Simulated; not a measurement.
# Sr2Si2Zn2, r2SCAN: a self-consistent calculation at fixed positions

Program: an electronic-structure code (development build), plane waves with its own PAW datasets. The cell is a known structure type with other elements put in, then strained and with its atoms displaced. It was generated, and needn't be a real material.

## Input

Lengths are in Å, energies in eV and positions fractional. Keys for the starting density, mixing and convergence are left out.

```yaml
crystal:
  lattice:
    - [2.148537, 3.736255, -0.080669]
    - [-2.079886, 3.696619, -0.084389]
    - [0.008211, -0.210337, 9.398805]
  atoms:
    - { symbol: Sr, position: [0.976079, 0.986799, 0.003373] }
    - { symbol: Sr, position: [0.996846, 0.980549, 0.489877] }
    - { symbol: Si, position: [0.326425, 0.327615, 0.216735] }
    - { symbol: Si, position: [0.663773, 0.671732, 0.759299] }
    - { symbol: Zn, position: [0.382152, 0.325594, 0.713] }
    - { symbol: Zn, position: [0.654492, 0.618529, 0.280466] }
kpoints:
  mp_grid: { grid: [5, 5, 2], shift: [0.5, 0.0, 0.0] }
magnetization:
  spin_polarized: false
scf:
  occupations: { method: cold, width: 0.0142 }
  lower_state_search: "off"
hamiltonian:
  pseudopotentials: { kind: paw }
  xc: r2scan
basis:
  ecutwfc: 500
```

## Result

- Free energy: -15041.8834 eV per cell, -2506.9806 eV per atom (its zero depends on the PAW datasets)
- Energy extrapolated to zero smearing: -15041.8834 eV per cell
- Valence electrons: 52
- k-points at the start of the run: 26
- Spin: not polarised

Electrons near each atom are the smooth valence density's integral over a sphere (radii in Å: Sr 1.40, Si 1.40, Zn 1.40). The spheres may overlap, only waves up to 11 Å⁻¹ are summed, and the values aren't ionic charges.

| Atom | Electrons |
|---|---|
| Sr 1 | 8.02 |
| Sr 2 | 8.04 |
| Si 3 | 3.26 |
| Si 4 | 3.23 |
| Zn 5 | 11.41 |
| Zn 6 | 11.39 |

Long-wave Fourier components of the smooth valence density, as the integral over the cell of the density times exp(-iG·r), in electrons:

| h k l | d, Å | Re | Im |
|---|---|---|---|
| 0 0 1 | 9.392 | -3.87 | -0.79 |
| 0 0 2 | 4.696 | -9.76 | -0.92 |
| 1 1 0 | 3.713 | 5.53 | 1.86 |
| 1 0 0 | 3.704 | -2.57 | 2.34 |
| 0 1 0 | 3.645 | -1.50 | -0.81 |
| 1 1 -1 | 3.507 | 15.1 | 1.82 |
| 1 0 -1 | 3.470 | -8.32 | 2.51 |
| 0 1 -1 | 3.426 | -9.10 | -1.79 |
| 1 0 1 | 3.422 | 12.9 | -1.58 |
| 1 1 1 | 3.402 | -14.2 | -1.03 |
| 0 1 1 | 3.371 | 13.2 | 2.31 |
| 0 0 3 | 3.131 | 9.50 | -0.80 |
| 1 1 -2 | 2.978 | 5.92 | 1.15 |
| 1 0 -2 | 2.937 | 25.3 | -2.16 |

This state isn't known to be the ground state.
